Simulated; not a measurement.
# PdRb2I6, BLYP: a self-consistent calculation at fixed positions

Program: an electronic-structure code (development build), plane waves with its own PAW datasets. The cell is a known structure type with other elements put in, at an estimated volume. It was generated, and needn't be a real material.

## Input

Lengths are in Å, energies in eV and positions fractional. Keys for the starting density, mixing and convergence are left out.

```yaml
crystal:
  lattice:
    - [0.0, 5.705694, 5.705694]
    - [5.705694, 0.0, 5.705694]
    - [5.705694, 5.705694, 0.0]
  atoms:
    - { symbol: Pd, position: [0.0, 0.0, 0.0] }
    - { symbol: Rb, position: [0.25, 0.25, 0.25] }
    - { symbol: Rb, position: [0.75, 0.75, 0.75] }
    - { symbol: I, position: [0.76201, 0.23799, 0.23799] }
    - { symbol: I, position: [0.23799, 0.76201, 0.23799] }
    - { symbol: I, position: [0.23799, 0.76201, 0.76201] }
    - { symbol: I, position: [0.76201, 0.23799, 0.76201] }
    - { symbol: I, position: [0.23799, 0.23799, 0.76201] }
    - { symbol: I, position: [0.76201, 0.76201, 0.23799] }
kpoints:
  mp_grid: { grid: [3, 3, 3], shift: [0.0, 0.0, 0.0] }
magnetization:
  spin_polarized: false
scf:
  occupations: { method: fermi_dirac }
  lower_state_search: "off"
hamiltonian:
  pseudopotentials: { kind: paw }
  xc: blyp
basis:
  ecutwfc: 420
```

## Result

- Free energy: -58738.0637 eV per cell, -6526.4515 eV per atom (its zero depends on the PAW datasets)
- Energy extrapolated to zero smearing: -58738.0227 eV per cell
- Valence electrons: 138
- k-points at the start of the run: 4
- Spin: not polarised

Electrons near each atom are the smooth valence density's integral over a sphere (radii in Å: Pd 1.40, Rb 1.40, I 1.40). The spheres may overlap, only waves up to 11 Å⁻¹ are summed, and the values aren't ionic charges.

| Atom | Electrons |
|---|---|
| Pd 1 | 17.25 |
| Rb 2 | 7.43 |
| Rb 3 | 7.43 |
| I 4 | 15.08 |
| I 5 | 15.08 |
| I 6 | 15.08 |
| I 7 | 15.08 |
| I 8 | 15.08 |
| I 9 | 15.08 |

Long-wave Fourier components of the smooth valence density, as its integral over the cell times exp(-iG·r), in electrons:

| h k l | d, Å | Re | Im |
|---|---|---|---|
| 0 0 1 | 6.588 | 23.0 | 0.00 |
| 0 1 0 | 6.588 | 23.0 | 0.00 |
| 1 0 0 | 6.588 | 23.0 | 0.00 |
| 1 1 1 | 6.588 | 23.0 | 0.00 |
| 0 1 1 | 5.706 | 31.1 | 0.00 |
| 1 0 1 | 5.706 | 31.1 | 0.00 |
| 1 1 0 | 5.706 | 31.1 | 0.00 |
| 0 1 -1 | 4.035 | 0.41 | 0.00 |
| 1 0 -1 | 4.035 | 0.41 | 0.00 |
| 1 1 2 | 4.035 | 0.41 | 0.00 |
| 1 2 1 | 4.035 | 0.41 | 0.00 |
| 1 -1 0 | 4.035 | 0.41 | 0.00 |
| 2 1 1 | 4.035 | 0.41 | 0.00 |
| 0 1 2 | 3.441 | 11.1 | 0.00 |

This state isn't known to be the ground state.
